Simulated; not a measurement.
# Tl2MnSnSe4, a composed functional: a self-consistent calculation at fixed positions

Program: an electronic-structure code (development build), plane waves with its own PAW datasets. The cell is a known structure type with other elements put in, at an estimated volume. It was generated, and needn't be a real material.

## Input

Lengths are in Å, energies in eV and positions fractional. Keys for the starting density, mixing and convergence are left out.

```yaml
crystal:
  lattice:
    - [-3.984088, 3.984088, 3.351135]
    - [3.984088, -3.984088, 3.351135]
    - [3.984088, 3.984088, -3.351135]
  atoms:
    - { symbol: Tl, position: [0.5, 0.0, 0.5] }
    - { symbol: Tl, position: [0.0, 0.5, 0.5] }
    - { symbol: Mn, position: [0.5, 0.5, 0.0] }
    - { symbol: Sn, position: [0.0, 0.0, 0.0] }
    - { symbol: Se, position: [0.4262, 0.4262, 0.3588] }
    - { symbol: Se, position: [0.5738, 0.9326, 0.0] }
    - { symbol: Se, position: [0.0674, 0.0674, 0.6412] }
    - { symbol: Se, position: [0.9326, 0.5738, 0.0] }
kpoints:
  mp_grid: { grid: [4, 4, 3], shift: [0.0, 0.0, 0.5] }
magnetization:
  spin_polarized: false
scf:
  occupations: { method: methfessel_paxton, width: 0.0162 }
  lower_state_search: "off"
hamiltonian:
  pseudopotentials: { kind: paw }
  xc: { exchange: rpbe, correlation: lyp }
basis:
  ecutwfc: 420
```

## Result

- Free energy: -54722.0534 eV per cell, -6840.2567 eV per atom (its zero depends on the PAW datasets)
- Energy extrapolated to zero smearing: -54722.0533 eV per cell
- Valence electrons: 119
- k-points at the start of the run: 17
- Spin: not polarised

Electrons near each atom are the smooth valence density's integral over a sphere (radii in Å: Tl 1.40, Mn 1.40, Sn 1.40, Se 1.40). The spheres may overlap, only waves up to 11 Å⁻¹ are summed, and the values aren't ionic charges.

| Atom | Electrons |
|---|---|
| Tl 1 | 11.17 |
| Tl 2 | 11.17 |
| Mn 3 | 14.06 |
| Sn 4 | 12.26 |
| Se 5 | 14.98 |
| Se 6 | 14.98 |
| Se 7 | 14.98 |
| Se 8 | 14.98 |

Long-wave Fourier components of the smooth valence density, as its integral over the cell times exp(-iG·r), in electrons:

| h k l | d, Å | Re | Im |
|---|---|---|---|
| 1 -1 0 | 5.634 | 14.1 | 0.00 |
| 0 0 1 | 5.634 | 14.1 | 0.00 |
| 1 0 -1 | 5.129 | -1.36 | -0.01 |
| 0 1 0 | 5.129 | -1.35 | -0.01 |
| 0 1 -1 | 5.129 | -1.36 | -0.01 |
| 1 0 0 | 5.129 | -1.35 | -0.01 |
| 1 -1 1 | 3.984 | 7.48 | 0.00 |
| 1 -1 -1 | 3.984 | 7.48 | 0.00 |
| 1 1 -1 | 3.351 | -11.4 | 0.02 |
| 2 -1 -1 | 3.146 | -2.47 | -31.6 |
| 0 1 1 | 3.146 | -2.49 | 31.6 |
| 0 1 -2 | 3.146 | -2.49 | 31.6 |
| 1 0 -2 | 3.146 | -2.49 | 31.6 |
| 1 -2 0 | 3.146 | -2.47 | 31.6 |

This state isn't known to be the ground state.
